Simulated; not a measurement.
# LaSn3, r2SCAN: a self-consistent calculation at fixed positions

Program: an electronic-structure code (development build), plane waves with its own PAW datasets. The cell is strained, with displaced atoms. It was generated, and needn't be a real material.

## Input

Lengths are in Å, energies in eV and positions fractional. Keys for the starting density, mixing and convergence are left out.

```yaml
crystal:
  lattice:
    - [4.703397, -0.077952, 0.041928]
    - [-0.077952, 4.764781, 0.157464]
    - [0.041928, 0.157464, 4.981042]
  atoms:
    - { symbol: La, position: [0.996146, 0.961259, 0.055186] }
    - { symbol: Sn, position: [0.081656, 0.47739, 0.509044] }
    - { symbol: Sn, position: [0.552952, 0.108193, 0.516361] }
    - { symbol: Sn, position: [0.524155, 0.47825, 0.993062] }
kpoints:
  mp_grid: { grid: [4, 4, 4], shift: [0.5, 0.5, 0.0] }
magnetization:
  spin_polarized: false
scf:
  occupations: { method: gaussian, width: 0.1102 }
  lower_state_search: "off"
hamiltonian:
  pseudopotentials: { kind: paw }
  xc: r2scan
basis:
  ecutwfc: 500
```

## Result

- Free energy: -24382.3612 eV per cell, -6095.5903 eV per atom (its zero depends on the PAW datasets)
- Energy extrapolated to zero smearing: -24382.3541 eV per cell
- Valence electrons: 53
- k-points at the start of the run: 32
- Spin: not polarised

Electrons near each atom are the smooth valence density's integral over a sphere (radii in Å: La 1.40, Sn 1.40). The spheres may overlap, only waves up to 11 Å⁻¹ are summed, and the values aren't ionic charges.

| Atom | Electrons |
|---|---|
| La 1 | 8.22 |
| Sn 2 | 12.29 |
| Sn 3 | 12.30 |
| Sn 4 | 12.27 |

Long-wave Fourier components of the smooth valence density, as the integral over the cell of the density times exp(-iG·r), in electrons:

| h k l | d, Å | Re | Im |
|---|---|---|---|
| 0 0 1 | 4.973 | -4.30 | -0.22 |
| 0 1 0 | 4.755 | -6.43 | -8.19 |
| 1 0 0 | 4.701 | -4.68 | 0.06 |
| 0 1 1 | 3.554 | -1.45 | 5.13 |
| 1 0 1 | 3.449 | -3.88 | 0.51 |
| 1 -1 0 | 3.401 | -2.38 | -1.14 |
| 1 0 -1 | 3.384 | -3.74 | 5.42 |
| 0 1 -1 | 3.330 | -3.78 | 8.33 |
| 1 1 0 | 3.288 | 0.25 | 11.7 |
| 1 -1 -1 | 2.851 | 24.4 | -3.09 |
| 1 1 1 | 2.819 | 21.6 | -10.2 |
| 1 -1 1 | 2.765 | 23.2 | -6.74 |
| 1 1 -1 | 2.672 | 21.3 | -6.62 |
| 0 0 2 | 2.486 | 22.3 | -3.25 |

This state isn't known to be the ground state.
